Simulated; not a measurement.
# MgZr7O16, r2SCAN: a self-consistent calculation at fixed positions

Program: an electronic-structure code (development build), plane waves with its own PAW datasets. The cell is a crystal's, with a point defect. It was generated, and needn't be a real material.

## Input

Lengths are in Å, energies in eV and positions fractional. Keys for the starting density, mixing and convergence are left out.

```yaml
crystal:
  lattice:
    - [0.0, 5.04820191, 5.04820191]
    - [5.04820191, 0.0, 5.04820191]
    - [5.04820191, 5.04820191, 0.0]
  atoms:
    - { symbol: Mg, position: [0.0, 0.0, 0.0] }
    - { symbol: Zr, position: [0.0, 0.0, 0.5] }
    - { symbol: Zr, position: [0.0, 0.5, 0.0] }
    - { symbol: Zr, position: [0.0, 0.5, 0.5] }
    - { symbol: Zr, position: [0.5, 0.0, 0.0] }
    - { symbol: Zr, position: [0.5, 0.0, 0.5] }
    - { symbol: Zr, position: [0.5, 0.5, 0.0] }
    - { symbol: Zr, position: [0.5, 0.5, 0.5] }
    - { symbol: O, position: [0.123413901, 0.123413901, 0.123413901] }
    - { symbol: O, position: [0.123413901, 0.123413901, 0.629758298] }
    - { symbol: O, position: [0.123413901, 0.629758298, 0.123413901] }
    - { symbol: O, position: [0.125, 0.625, 0.625] }
    - { symbol: O, position: [0.629758298, 0.123413901, 0.123413901] }
    - { symbol: O, position: [0.625, 0.125, 0.625] }
    - { symbol: O, position: [0.625, 0.625, 0.125] }
    - { symbol: O, position: [0.625, 0.625, 0.625] }
    - { symbol: O, position: [0.375, 0.375, 0.375] }
    - { symbol: O, position: [0.375, 0.375, 0.875] }
    - { symbol: O, position: [0.375, 0.875, 0.375] }
    - { symbol: O, position: [0.370241702, 0.876586099, 0.876586099] }
    - { symbol: O, position: [0.875, 0.375, 0.375] }
    - { symbol: O, position: [0.876586099, 0.370241702, 0.876586099] }
    - { symbol: O, position: [0.876586099, 0.876586099, 0.370241702] }
    - { symbol: O, position: [0.876586099, 0.876586099, 0.876586099] }
kpoints:
  mp_grid: { grid: [3, 3, 3], shift: [0.0, 0.0, 0.0] }
magnetization:
  spin_polarized: true
  initial_magnetization: 2.0
scf:
  occupations: { method: fermi_dirac, width: 0.0208 }
hamiltonian:
  pseudopotentials: { kind: paw }
  xc: r2scan
basis:
  ecutwfc: 500
```

## Result

- Free energy: -40427.4885 eV per cell, -1684.4787 eV per atom (its zero depends on the PAW datasets)
- Energy extrapolated to zero smearing: -40427.4791 eV per cell
- Valence electrons: 190
- k-points at the start of the run: 4
- Spin: collinear
- Total spin moment of the cell: about 1.4 μB

Electrons near each atom are the smooth valence density's integral over a sphere (radii in Å: Mg 1.40, Zr 1.40, O 0.95). The spheres may overlap, only waves up to 11 Å⁻¹ are summed, and the values aren't ionic charges. The spin moments are the program's own, from other spheres that don't overlap.

| Atom | Electrons | Spin moment, μB |
|---|---|---|
| Mg 1 | 9.50 | 0.00 |
| Zr 2 | 10.18 | -0.01 |
| Zr 3 | 10.18 | -0.01 |
| Zr 4 | 10.18 | -0.01 |
| Zr 5 | 10.18 | -0.01 |
| Zr 6 | 10.18 | -0.01 |
| Zr 7 | 10.18 | -0.01 |
| Zr 8 | 10.20 | 0.00 |
| O 9 | 5.77 | 0.14 |
| O 10 | 5.77 | 0.14 |
| O 11 | 5.77 | 0.14 |
| O 12 | 5.84 | 0.04 |
| O 13 | 5.77 | 0.14 |
| O 14 | 5.84 | 0.04 |
| O 15 | 5.84 | 0.04 |
| O 16 | 5.84 | 0.04 |
| O 17 | 5.84 | 0.04 |
| O 18 | 5.84 | 0.04 |
| O 19 | 5.84 | 0.04 |
| O 20 | 5.77 | 0.14 |
| O 21 | 5.84 | 0.04 |
| O 22 | 5.77 | 0.14 |
| O 23 | 5.77 | 0.14 |
| O 24 | 5.77 | 0.14 |

Long-wave Fourier components of the smooth valence density, as its integral over the cell times exp(-iG·r), in electrons:

| h k l | d, Å | Re | Im |
|---|---|---|---|
| 0 0 1 | 5.829 | -0.10 | 0.00 |
| 0 1 0 | 5.829 | -0.10 | 0.00 |
| 1 0 0 | 5.829 | -0.10 | 0.00 |
| 1 1 1 | 5.829 | -0.10 | 0.00 |
| 0 1 1 | 5.048 | 0.59 | 0.00 |
| 1 0 1 | 5.048 | 0.59 | 0.00 |
| 1 1 0 | 5.048 | 0.59 | 0.00 |
| 0 1 -1 | 3.570 | 0.69 | 0.00 |
| 1 0 -1 | 3.570 | 0.69 | 0.00 |
| 1 1 2 | 3.570 | 0.69 | 0.00 |
| 1 2 1 | 3.570 | 0.69 | 0.00 |
| 1 -1 0 | 3.570 | 0.69 | 0.00 |
| 2 1 1 | 3.570 | 0.69 | 0.00 |
| 0 1 2 | 3.044 | 1.38 | 0.00 |

This state isn't known to be the ground state.
